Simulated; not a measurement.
# Cl2CH3, a composed functional: a self-consistent calculation at fixed positions

Program: an electronic-structure code (development build), plane waves with its own PAW datasets. The system is an isolated atom, molecule or cluster in a periodic box.

## Input

Lengths are in Å, energies in eV and positions fractional. Keys for the starting density, mixing and convergence are left out.

```yaml
crystal:
  lattice:
    - [13.545082, 0.0, 0.0]
    - [0.0, 13.545082, 0.0]
    - [0.0, 0.0, 13.545082]
  atoms:
    - { symbol: Cl, position: [0.5, 0.5, 0.5] }
    - { symbol: C, position: [0.5, 0.5, 0.632520039] }
    - { symbol: H, position: [0.5, 0.575964045, 0.659075803] }
    - { symbol: H, position: [0.434213207, 0.462017977, 0.659075803] }
    - { symbol: H, position: [0.565786793, 0.462017977, 0.659075803] }
    - { symbol: Cl, position: [0.5, 0.5, 0.354472532] }
kpoints:
  mp_grid: { grid: [1, 1, 1], shift: [0.0, 0.0, 0.0] }
magnetization:
  spin_polarized: false
scf:
  occupations: { method: gaussian, width: 0.08 }
  lower_state_search: "off"
hamiltonian:
  pseudopotentials: { kind: paw }
  xc: { exchange: pbe, correlation: lyp }
basis:
  ecutwfc: 420
```

## Result

- Free energy: -2458.0853 eV per cell, -409.6809 eV per atom (its zero depends on the PAW datasets)
- Energy extrapolated to zero smearing: -2458.0627 eV per cell
- Valence electrons: 21
- k-points at the start of the run: 1
- Spin: not polarised

Electrons near each atom are the smooth valence density's integral over a sphere (radii in Å: Cl 1.28, C 1.06, H 0.66). The spheres may overlap, only waves up to 11 Å⁻¹ are summed, and the values aren't ionic charges.

| Atom | Electrons |
|---|---|
| Cl 1 | 6.62 |
| C 2 | 4.45 |
| H 3 | 0.87 |
| H 4 | 0.87 |
| H 5 | 0.87 |
| Cl 6 | 6.26 |

Long-wave Fourier components of the smooth valence density, as its integral over the cell times exp(-iG·r), in electrons:

| h k l | d, Å | Re | Im |
|---|---|---|---|
| 0 0 1 | 13.545 | -15.1 | -0.25 |
| 0 1 0 | 13.545 | -20.2 | -0.01 |
| 1 0 0 | 13.545 | -20.2 | 0.00 |
| 0 1 1 | 9.578 | 14.5 | 0.29 |
| 0 1 -1 | 9.578 | 14.5 | -0.28 |
| 1 0 1 | 9.578 | 14.5 | 0.29 |
| 1 0 -1 | 9.578 | 14.5 | -0.29 |
| 1 1 0 | 9.578 | 19.3 | -0.02 |
| 1 -1 0 | 9.578 | 19.3 | 0.02 |
| 1 1 1 | 7.820 | -13.9 | -0.31 |
| 1 1 -1 | 7.820 | -14.0 | 0.33 |
| 1 -1 1 | 7.820 | -14.0 | -0.33 |
| 1 -1 -1 | 7.820 | -13.9 | 0.31 |
| 0 0 2 | 6.772 | 3.09 | 0.04 |

This state isn't known to be the ground state.
